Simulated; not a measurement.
# Co2N4C2, PBE: a self-consistent calculation at fixed positions

Program: an electronic-structure code (development build), plane waves with its own PAW datasets. The cell is strained, with displaced atoms. It was generated, and needn't be a real material.

## Input

Lengths are in Å, energies in eV and positions fractional. Keys for the starting density, mixing and convergence are left out.

```yaml
crystal:
  lattice:
    - [1.561035, 2.730788, 0.064862]
    - [-1.524932, 2.709944, 0.0694]
    - [-0.013263, 0.22655, 9.048425]
  atoms:
    - { symbol: Co, position: [0.019379, 0.985075, 0.500782] }
    - { symbol: Co, position: [0.008078, 0.964132, 0.006179] }
    - { symbol: "N", position: [0.67684, 0.683044, 0.368575] }
    - { symbol: "N", position: [0.365687, 0.341187, 0.881962] }
    - { symbol: "N", position: [0.617384, 0.73206, 0.12189] }
    - { symbol: "N", position: [0.329464, 0.319172, 0.617273] }
    - { symbol: C, position: [0.712537, 0.609933, 0.240504] }
    - { symbol: C, position: [0.352877, 0.299822, 0.754995] }
kpoints:
  mp_grid: { grid: [7, 7, 2], shift: [0.5, 0.5, 0.0] }
magnetization:
  spin_polarized: false
scf:
  occupations: { method: fermi_dirac }
  lower_state_search: "off"
hamiltonian:
  pseudopotentials: { kind: paw }
  xc: pbe
basis:
  ecutwfc: 420
```

## Result

- Free energy: -12285.6443 eV per cell, -1535.7055 eV per atom (its zero depends on the PAW datasets)
- Energy extrapolated to zero smearing: -12285.5736 eV per cell
- Valence electrons: 62
- k-points at the start of the run: 50
- Spin: not polarised

Electrons near each atom are the smooth valence density's integral over a sphere (radii in Å: Co 1.39, N 1.02, C 1.06). The spheres may overlap, only waves up to 11 Å⁻¹ are summed, and the values aren't ionic charges.

| Atom | Electrons |
|---|---|
| Co 1 | 16.77 |
| Co 2 | 16.98 |
| N 3 | 5.43 |
| N 4 | 5.49 |
| N 5 | 5.64 |
| N 6 | 5.31 |
| C 7 | 5.86 |
| C 8 | 5.43 |

Long-wave Fourier components of the smooth valence density, as the integral over the cell of the density times exp(-iG·r), in electrons:

| h k l | d, Å | Re | Im |
|---|---|---|---|
| 0 0 1 | 9.040 | 0.50 | -0.94 |
| 0 0 2 | 4.520 | 23.9 | -1.45 |
| 0 0 3 | 3.013 | -0.28 | -0.51 |
| 1 1 0 | 2.718 | 15.1 | 2.13 |
| 1 0 0 | 2.699 | 14.8 | -1.83 |
| 0 1 0 | 2.668 | 16.6 | 3.74 |
| 1 1 1 | 2.639 | -9.70 | 2.80 |
| 1 0 1 | 2.602 | 8.81 | -0.01 |
| 0 1 1 | 2.578 | 10.5 | 1.64 |
| 1 0 -1 | 2.571 | -10.8 | 1.61 |
| 1 1 -1 | 2.568 | 10.4 | 2.17 |
| 0 1 -1 | 2.540 | -10.4 | 2.33 |
| 1 1 2 | 2.382 | 22.6 | 2.08 |
| 1 0 2 | 2.340 | 22.0 | -3.35 |

This state isn't known to be the ground state. Spin polarisation was switched off, and a magnetic state may lie much lower.
